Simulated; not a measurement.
# Cr6Sn2N2, r2SCAN: a self-consistent calculation at fixed positions

Program: an electronic-structure code (development build), plane waves with its own PAW datasets. The cell is a crystal's, with a point defect. It was generated, and needn't be a real material.

## Input

Lengths are in Å, energies in eV and positions fractional. Keys for the starting density, mixing and convergence are left out.

```yaml
crystal:
  lattice:
    - [5.498444, 0.0006, 0.000321]
    - [0.0006, 5.499815, 0.000806]
    - [0.00024, 0.000601, 4.104916]
  atoms:
    - { symbol: Cr, position: [0.20683, 0.69295, 0.057578] }
    - { symbol: Cr, position: [0.704421, 0.799265, 0.941972] }
    - { symbol: Sn, position: [0.796024, 0.286061, 0.057482] }
    - { symbol: Cr, position: [0.290735, 0.210044, 0.929399] }
    - { symbol: Cr, position: [0.000343, 0.50028, 0.545334] }
    - { symbol: Sn, position: [0.496504, 0.99758, 0.4597] }
    - { symbol: Cr, position: [0.993696, 0.009919, 0.49468] }
    - { symbol: Cr, position: [0.499768, 0.493643, 0.494338] }
    - { symbol: "N", position: [0.997103, 0.007941, 0.988619] }
    - { symbol: "N", position: [0.497732, 0.499784, 0.00352] }
kpoints:
  mp_grid: { grid: [4, 4, 5], shift: [0.5, 0.5, 0.0] }
magnetization:
  spin_polarized: false
scf:
  occupations: { method: fermi_dirac }
  lower_state_search: "off"
hamiltonian:
  pseudopotentials: { kind: paw }
  xc: r2scan
total_charge: 2
basis:
  ecutwfc: 500
```

## Result

- Free energy: -33171.2045 eV per cell, -3317.1205 eV per atom (its zero depends on the PAW datasets)
- Energy extrapolated to zero smearing: -33171.0149 eV per cell
- Valence electrons: 120
- k-points at the start of the run: 40
- Spin: not polarised

Electrons near each atom are the smooth valence density's integral over a sphere (radii in Å: Cr 1.40, Sn 1.40, N 1.02). The spheres may overlap, only waves up to 11 Å⁻¹ are summed, and the values aren't ionic charges.

| Atom | Electrons |
|---|---|
| Cr 1 | 13.58 |
| Cr 2 | 13.69 |
| Sn 3 | 12.92 |
| Cr 4 | 13.77 |
| Cr 5 | 13.29 |
| Sn 6 | 12.57 |
| Cr 7 | 13.56 |
| Cr 8 | 13.55 |
| N 9 | 5.15 |
| N 10 | 5.12 |

Long-wave Fourier components of the smooth valence density, as its integral over the cell times exp(-iG·r), in electrons:

| h k l | d, Å | Re | Im |
|---|---|---|---|
| 0 1 0 | 5.500 | -0.80 | -1.28 |
| 1 0 0 | 5.498 | 0.67 | -0.61 |
| 0 0 1 | 4.105 | 5.44 | 1.27 |
| 1 1 0 | 3.889 | 4.25 | 1.63 |
| 1 -1 0 | 3.888 | 6.50 | 3.36 |
| 0 1 1 | 3.290 | 1.98 | 1.00 |
| 1 0 1 | 3.289 | -0.78 | 0.43 |
| 0 1 -1 | 3.289 | -0.12 | 2.07 |
| 1 0 -1 | 3.289 | -1.33 | -2.41 |
| 1 1 1 | 2.824 | 1.43 | -11.5 |
| 1 -1 -1 | 2.823 | 2.46 | -9.26 |
| 1 1 -1 | 2.823 | 0.73 | 14.8 |
| 1 -1 1 | 2.823 | 3.50 | 12.6 |
| 0 2 0 | 2.750 | 11.7 | -2.09 |

This state isn't known to be the ground state.
